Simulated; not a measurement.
# Mn2W2O8, a composed functional: a self-consistent calculation at fixed positions

Program: an electronic-structure code (development build), plane waves with its own PAW datasets. The cell is strained, with displaced atoms. It was generated, and needn't be a real material.

## Input

Lengths are in Å, energies in eV and positions fractional. Keys for the starting density, mixing and convergence are left out.

```yaml
crystal:
  lattice:
    - [4.956943, 0.051838, 0.109724]
    - [0.06186, 5.468132, 0.144584]
    - [0.011468, 0.124317, 4.982719]
  atoms:
    - { symbol: Mn, position: [0.485285, 0.700903, 0.254671] }
    - { symbol: Mn, position: [0.494103, 0.320969, 0.741196] }
    - { symbol: W, position: [0.995458, 0.176513, 0.250963] }
    - { symbol: W, position: [0.989506, 0.828405, 0.738735] }
    - { symbol: O, position: [0.201601, 0.107253, 0.951006] }
    - { symbol: O, position: [0.81043, 0.086767, 0.557511] }
    - { symbol: O, position: [0.7852, 0.893348, 0.064217] }
    - { symbol: O, position: [0.21111, 0.899985, 0.429001] }
    - { symbol: O, position: [0.250573, 0.371525, 0.388025] }
    - { symbol: O, position: [0.740919, 0.381143, 0.092072] }
    - { symbol: O, position: [0.747708, 0.620951, 0.587319] }
    - { symbol: O, position: [0.257463, 0.62536, 0.90583] }
kpoints:
  mp_grid: { grid: [4, 4, 4], shift: [0.0, 0.0, 0.0] }
magnetization:
  spin_polarized: false
scf:
  occupations: { method: tetrahedron }
  lower_state_search: "off"
hamiltonian:
  pseudopotentials: { kind: paw }
  xc: { exchange: { b88: 0.74, slater: 0.26 }, correlation: pbe }
basis:
  ecutwfc: 420
```

## Result

- Free energy: -32912.8052 eV per cell, -2742.7338 eV per atom (its zero depends on the PAW datasets)
- Valence electrons: 106
- k-points at the start of the run: 36
- Spin: not polarised

Electrons near each atom are the smooth valence density's integral over a sphere (radii in Å: Mn 1.40, W 1.40, O 0.95). The spheres may overlap, only waves up to 11 Å⁻¹ are summed, and the values aren't ionic charges.

| Atom | Electrons |
|---|---|
| Mn 1 | 14.47 |
| Mn 2 | 14.21 |
| W 3 | 13.89 |
| W 4 | 13.57 |
| O 5 | 5.78 |
| O 6 | 5.94 |
| O 7 | 5.74 |
| O 8 | 5.84 |
| O 9 | 5.69 |
| O 10 | 5.69 |
| O 11 | 5.67 |
| O 12 | 5.66 |

Long-wave Fourier components of the smooth valence density, as its integral over the cell times exp(-iG·r), in electrons:

| h k l | d, Å | Re | Im |
|---|---|---|---|
| 0 1 0 | 5.462 | 2.49 | 0.85 |
| 0 0 1 | 4.976 | -1.35 | -1.57 |
| 1 0 0 | 4.956 | 0.99 | -0.81 |
| 0 1 1 | 3.775 | 1.63 | -2.17 |
| 1 1 0 | 3.709 | 20.8 | -0.47 |
| 1 -1 0 | 3.632 | 21.6 | 1.88 |
| 0 1 -1 | 3.589 | -2.89 | 0.77 |
| 1 0 1 | 3.554 | -2.03 | -0.34 |
| 1 0 -1 | 3.471 | 1.17 | -0.48 |
| 1 1 1 | 3.051 | -30.9 | -0.22 |
| 1 -1 -1 | 2.957 | -31.4 | -2.34 |
| 1 -1 1 | 2.911 | 27.6 | 3.57 |
| 1 1 -1 | 2.902 | 30.0 | -0.84 |
| 0 2 0 | 2.731 | -16.1 | 2.47 |

This state isn't known to be the ground state.
